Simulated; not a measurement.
# Na4HgAs2, PBE: a self-consistent calculation at fixed positions

Program: an electronic-structure code (development build), plane waves with its own PAW datasets. The cell is a known structure type with other elements put in, then strained and with its atoms displaced. It was generated, and needn't be a real material.

## Input

Lengths are in Å, energies in eV and positions fractional. Keys for the starting density, mixing and convergence are left out.

```yaml
crystal:
  lattice:
    - [5.164252, -0.031281, -0.031044]
    - [-2.609216, 4.526908, 0.034641]
    - [-0.03452, -2.970115, 8.805959]
  atoms:
    - { symbol: Na, position: [0.216769, 0.403636, 0.623154] }
    - { symbol: Na, position: [0.792708, 0.588011, 0.38509] }
    - { symbol: Hg, position: [0.992942, 0.983338, 0.993114] }
    - { symbol: As, position: [0.106762, 0.198272, 0.27291] }
    - { symbol: As, position: [0.8892, 0.812427, 0.718866] }
    - { symbol: Na, position: [0.405655, 0.804631, 0.217982] }
    - { symbol: Na, position: [0.601179, 0.20122, 0.798918] }
kpoints:
  mp_grid: { grid: [4, 4, 2], shift: [0.0, 0.5, 0.0] }
magnetization:
  spin_polarized: false
scf:
  occupations: { method: fermi_dirac }
  lower_state_search: "off"
hamiltonian:
  pseudopotentials: { kind: paw }
  xc: pbe
basis:
  ecutwfc: 420
```

## Result

- Free energy: -29474.1640 eV per cell, -4210.5949 eV per atom (its zero depends on the PAW datasets)
- Energy extrapolated to zero smearing: -29474.1631 eV per cell
- Valence electrons: 86
- k-points at the start of the run: 16
- Spin: not polarised

Electrons near each atom are the smooth valence density's integral over a sphere (radii in Å: Na 1.40, Hg 1.40, As 1.40). The spheres may overlap, only waves up to 11 Å⁻¹ are summed, and the values aren't ionic charges.

| Atom | Electrons |
|---|---|
| Na 1 | 8.25 |
| Na 2 | 8.25 |
| Hg 3 | 18.71 |
| As 4 | 14.06 |
| As 5 | 14.11 |
| Na 6 | 8.25 |
| Na 7 | 8.24 |

Long-wave Fourier components of the smooth valence density, as its integral over the cell times exp(-iG·r), in electrons:

| h k l | d, Å | Re | Im |
|---|---|---|---|
| 0 0 1 | 8.818 | 5.70 | 0.77 |
| 1 -1 0 | 4.452 | 30.2 | -0.21 |
| 0 1 -1 | 4.441 | 28.3 | -0.55 |
| 0 0 2 | 4.409 | -19.8 | 1.48 |
| 1 0 0 | 4.392 | 26.2 | 1.11 |
| 0 1 0 | 4.280 | 16.4 | 0.92 |
| 1 -1 1 | 4.245 | 16.4 | 1.13 |
| 1 0 -1 | 4.233 | 20.3 | 0.07 |
| 1 -1 -1 | 3.749 | -5.72 | -2.54 |
| 0 1 -2 | 3.712 | -3.83 | 1.12 |
| 1 0 1 | 3.686 | -6.72 | 1.02 |
| 0 1 1 | 3.447 | 19.8 | 1.23 |
| 1 0 -2 | 3.420 | 20.8 | 1.69 |
| 1 -1 2 | 3.406 | 19.5 | -4.69 |

This state isn't known to be the ground state.
